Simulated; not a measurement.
# O8Be6Sr2, r2SCAN: a self-consistent calculation at fixed positions

Program: an electronic-structure code (development build), plane waves with its own PAW datasets. The cell is strained, with displaced atoms. It was generated, and needn't be a real material.

## Input

Lengths are in Å, energies in eV and positions fractional. Keys for the starting density, mixing and convergence are left out.

```yaml
crystal:
  lattice:
    - [4.702383, -0.001215, 0.01342]
    - [-2.352244, 4.003323, 0.046781]
    - [0.026075, 0.120008, 8.879152]
  atoms:
    - { symbol: O, position: [0.677671, 0.337917, 0.237919] }
    - { symbol: O, position: [0.349686, 0.660432, 0.757632] }
    - { symbol: Be, position: [0.021859, 0.006751, 0.999878] }
    - { symbol: Be, position: [0.006812, 0.01708, 0.508109] }
    - { symbol: O, position: [0.660609, 0.003788, 0.99916] }
    - { symbol: O, position: [0.345807, 0.346796, 0.499559] }
    - { symbol: O, position: [0.004827, 0.677032, 0.008686] }
    - { symbol: O, position: [0.660351, 0.985552, 0.49386] }
    - { symbol: O, position: [0.33015, 0.340427, 0.005089] }
    - { symbol: O, position: [0.029384, 0.681887, 0.50482] }
    - { symbol: Sr, position: [0.339464, 0.658763, 0.245682] }
    - { symbol: Sr, position: [0.64006, 0.326418, 0.748885] }
    - { symbol: Be, position: [0.330279, 0.661283, 0.571213] }
    - { symbol: Be, position: [0.322616, 0.650039, 0.931551] }
    - { symbol: Be, position: [0.653968, 0.322324, 0.078928] }
    - { symbol: Be, position: [0.660104, 0.337014, 0.435559] }
kpoints:
  mp_grid: { grid: [5, 5, 2], shift: [0.0, 0.0, 0.5] }
magnetization:
  spin_polarized: false
scf:
  occupations: { method: fermi_dirac }
  lower_state_search: "off"
hamiltonian:
  pseudopotentials: { kind: paw }
  xc: r2scan
basis:
  ecutwfc: 500
```

## Result

- Free energy: -12244.6780 eV per cell, -765.2924 eV per atom (its zero depends on the PAW datasets)
- Energy extrapolated to zero smearing: -12244.6780 eV per cell
- Valence electrons: 80
- k-points at the start of the run: 25
- Spin: not polarised

Electrons near each atom are the smooth valence density's integral over a sphere (radii in Å: O 0.95, Be 1.31, Sr 1.40). The spheres may overlap, only waves up to 11 Å⁻¹ are summed, and the values aren't ionic charges.

| Atom | Electrons |
|---|---|
| O 1 | 5.87 |
| O 2 | 5.83 |
| Be 3 | 4.72 |
| Be 4 | 4.34 |
| O 5 | 5.85 |
| O 6 | 5.94 |
| O 7 | 5.90 |
| O 8 | 5.89 |
| O 9 | 5.96 |
| O 10 | 5.88 |
| Sr 11 | 8.06 |
| Sr 12 | 8.05 |
| Be 13 | 4.65 |
| Be 14 | 4.65 |
| Be 15 | 4.99 |
| Be 16 | 3.73 |

Long-wave Fourier components of the smooth valence density, as the integral over the cell of the density times exp(-iG·r), in electrons:

| h k l | d, Å | Re | Im |
|---|---|---|---|
| 0 0 1 | 8.877 | 0.95 | -0.51 |
| 0 0 2 | 4.438 | 13.1 | -1.78 |
| 1 -1 0 | 4.055 | -10.3 | 0.84 |
| 1 0 0 | 4.053 | -13.7 | -1.40 |
| 0 1 0 | 4.002 | -11.9 | 0.64 |
| 1 0 1 | 3.713 | 0.81 | -0.82 |
| 1 -1 -1 | 3.701 | -0.56 | -1.31 |
| 0 1 1 | 3.685 | -0.28 | -0.35 |
| 1 -1 1 | 3.677 | -0.10 | 0.68 |
| 1 0 -1 | 3.661 | -0.50 | 1.62 |
| 0 1 -1 | 3.612 | -0.26 | -1.08 |
| 1 0 2 | 3.021 | 10.3 | -1.86 |
| 0 1 2 | 3.013 | 9.75 | 2.23 |
| 1 -1 -2 | 3.007 | 10.2 | -0.21 |

This state isn't known to be the ground state.
